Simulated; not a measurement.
# Hg2Cl8PdRb2, PBE: a self-consistent calculation at fixed positions

Program: an electronic-structure code (development build), plane waves with its own PAW datasets. The cell is disordered. It was generated, and needn't be a real material.

## Input

Lengths are in Å, energies in eV and positions fractional. Keys for the starting density, mixing and convergence are left out.

```yaml
crystal:
  lattice:
    - [7.20394, -0.295351, 0.159768]
    - [-0.412148, 7.998452, 0.341754]
    - [0.69359, 0.472472, 6.494219]
  atoms:
    - { symbol: Hg, position: [0.392645, 0.093318, 0.160177] }
    - { symbol: Hg, position: [0.615913, 0.198786, 0.732733] }
    - { symbol: Cl, position: [0.504916, 0.849293, 0.850645] }
    - { symbol: Cl, position: [0.284972, 0.863561, 0.52768] }
    - { symbol: Cl, position: [0.634344, 0.868808, 0.325741] }
    - { symbol: Cl, position: [0.042378, 0.929636, 0.836872] }
    - { symbol: Cl, position: [0.252806, 0.475749, 0.975933] }
    - { symbol: Cl, position: [0.131175, 0.720126, 0.236398] }
    - { symbol: Pd, position: [0.534582, 0.566619, 0.615739] }
    - { symbol: Rb, position: [0.748768, 0.492356, 0.096032] }
    - { symbol: Rb, position: [0.107677, 0.313377, 0.521234] }
    - { symbol: Cl, position: [0.937371, 0.112709, 0.13289] }
    - { symbol: Cl, position: [0.940635, 0.691585, 0.612485] }
kpoints:
  mp_grid: { grid: [3, 3, 3], shift: [0.0, 0.0, 0.0] }
magnetization:
  spin_polarized: false
scf:
  occupations: { method: fermi_dirac }
  lower_state_search: "off"
hamiltonian:
  pseudopotentials: { kind: paw }
  xc: pbe
basis:
  ecutwfc: 420
```

## Result

- Free energy: -49772.8386 eV per cell, -3828.6799 eV per atom (its zero depends on the PAW datasets)
- Energy extrapolated to zero smearing: -49772.6246 eV per cell
- Valence electrons: 132
- k-points at the start of the run: 14
- Spin: not polarised

Electrons near each atom are the smooth valence density's integral over a sphere (radii in Å: Hg 1.40, Cl 1.28, Pd 1.40, Rb 1.40). The spheres may overlap, only waves up to 11 Å⁻¹ are summed, and the values aren't ionic charges.

| Atom | Electrons |
|---|---|
| Hg 1 | 18.41 |
| Hg 2 | 18.44 |
| Cl 3 | 6.08 |
| Cl 4 | 6.02 |
| Cl 5 | 6.04 |
| Cl 6 | 6.01 |
| Cl 7 | 6.07 |
| Cl 8 | 6.04 |
| Pd 9 | 16.82 |
| Rb 10 | 7.44 |
| Rb 11 | 7.44 |
| Cl 12 | 6.06 |
| Cl 13 | 6.06 |

Long-wave Fourier components of the smooth valence density, as its integral over the cell times exp(-iG·r), in electrons:

| h k l | d, Å | Re | Im |
|---|---|---|---|
| 0 1 0 | 7.924 | 8.18 | -3.98 |
| 1 0 0 | 7.115 | -28.1 | -1.82 |
| 0 0 1 | 6.449 | -1.51 | 10.3 |
| 1 -1 0 | 5.598 | -7.70 | -15.8 |
| 0 1 1 | 5.329 | 13.8 | -23.8 |
| 1 0 1 | 5.139 | -12.6 | -14.9 |
| 1 1 0 | 5.034 | 0.69 | -0.10 |
| 0 1 -1 | 4.728 | 11.0 | 1.63 |
| 1 0 -1 | 4.484 | 17.1 | 7.93 |
| 1 1 1 | 4.352 | -16.5 | 29.5 |
| 1 -1 1 | 4.272 | -10.3 | -4.60 |
| 1 -1 -1 | 4.184 | -3.67 | -9.90 |
| 0 2 0 | 3.962 | 2.52 | -19.3 |
| 1 1 -1 | 3.671 | 2.22 | -17.3 |

This state isn't known to be the ground state.
